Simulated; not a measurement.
# F4Ge, a composed functional: a self-consistent calculation at fixed positions

Program: an electronic-structure code (development build), plane waves with its own PAW datasets. The cell matches entry 1530188 of the Crystallography Open Database, at 0.978 times its volume per atom.

## Input

Lengths are in Å, energies in eV and positions fractional. Keys for the starting density, mixing and convergence are left out.

```yaml
crystal:
  lattice:
    - [-2.72208, 2.72208, 2.72208]
    - [2.72208, -2.72208, 2.72208]
    - [2.72208, 2.72208, -2.72208]
  atoms:
    - { symbol: F, position: [0.3496, 0.3496, 0.3496] }
    - { symbol: F, position: [0.6504, 0.0, 0.0] }
    - { symbol: F, position: [0.0, 0.0, 0.6504] }
    - { symbol: F, position: [0.0, 0.6504, 0.0] }
    - { symbol: Ge, position: [0.0, 0.0, 0.0] }
kpoints:
  mp_grid: { grid: [5, 5, 5], shift: [0.5, 0.5, 0.5] }
magnetization:
  spin_polarized: false
scf:
  occupations: { method: fermi_dirac }
  lower_state_search: "off"
hamiltonian:
  pseudopotentials: { kind: paw }
  xc: { exchange: { rpbe: 0.44, slater: 0.56 }, correlation: vwn5 }
basis:
  ecutwfc: 420
```

## Result

- Free energy: -7490.4982 eV per cell, -1498.0996 eV per atom (its zero depends on the PAW datasets)
- Energy extrapolated to zero smearing: -7490.4982 eV per cell
- Valence electrons: 42
- k-points at the start of the run: 10
- Spin: not polarised

Electrons near each atom are the smooth valence density's integral over a sphere (radii in Å: F 0.96, Ge 1.40). The spheres may overlap, only waves up to 11 Å⁻¹ are summed, and the values aren't ionic charges.

| Atom | Electrons |
|---|---|
| F 1 | 6.80 |
| F 2 | 6.80 |
| F 3 | 6.80 |
| F 4 | 6.80 |
| Ge 5 | 16.49 |

Long-wave Fourier components of the smooth valence density, as its integral over the cell times exp(-iG·r), in electrons:

| h k l | d, Å | Re | Im |
|---|---|---|---|
| 0 0 1 | 3.850 | 15.5 | 0.00 |
| 0 1 0 | 3.850 | 15.5 | 0.00 |
| 0 1 -1 | 3.850 | 15.5 | 0.00 |
| 1 0 0 | 3.850 | 15.5 | 0.00 |
| 1 0 -1 | 3.850 | 15.5 | 0.00 |
| 1 -1 0 | 3.850 | 15.5 | 0.00 |
| 1 1 -1 | 2.722 | -3.04 | 0.00 |
| 1 -1 1 | 2.722 | -3.04 | 0.00 |
| 1 -1 -1 | 2.722 | -3.04 | 0.00 |
| 0 1 1 | 2.223 | 5.81 | 11.5 |
| 0 1 -2 | 2.223 | 5.81 | 11.5 |
| 0 2 -1 | 2.223 | 5.81 | -11.5 |
| 1 0 1 | 2.223 | 5.81 | 11.5 |
| 1 0 -2 | 2.223 | 5.81 | 11.5 |

This state isn't known to be the ground state.
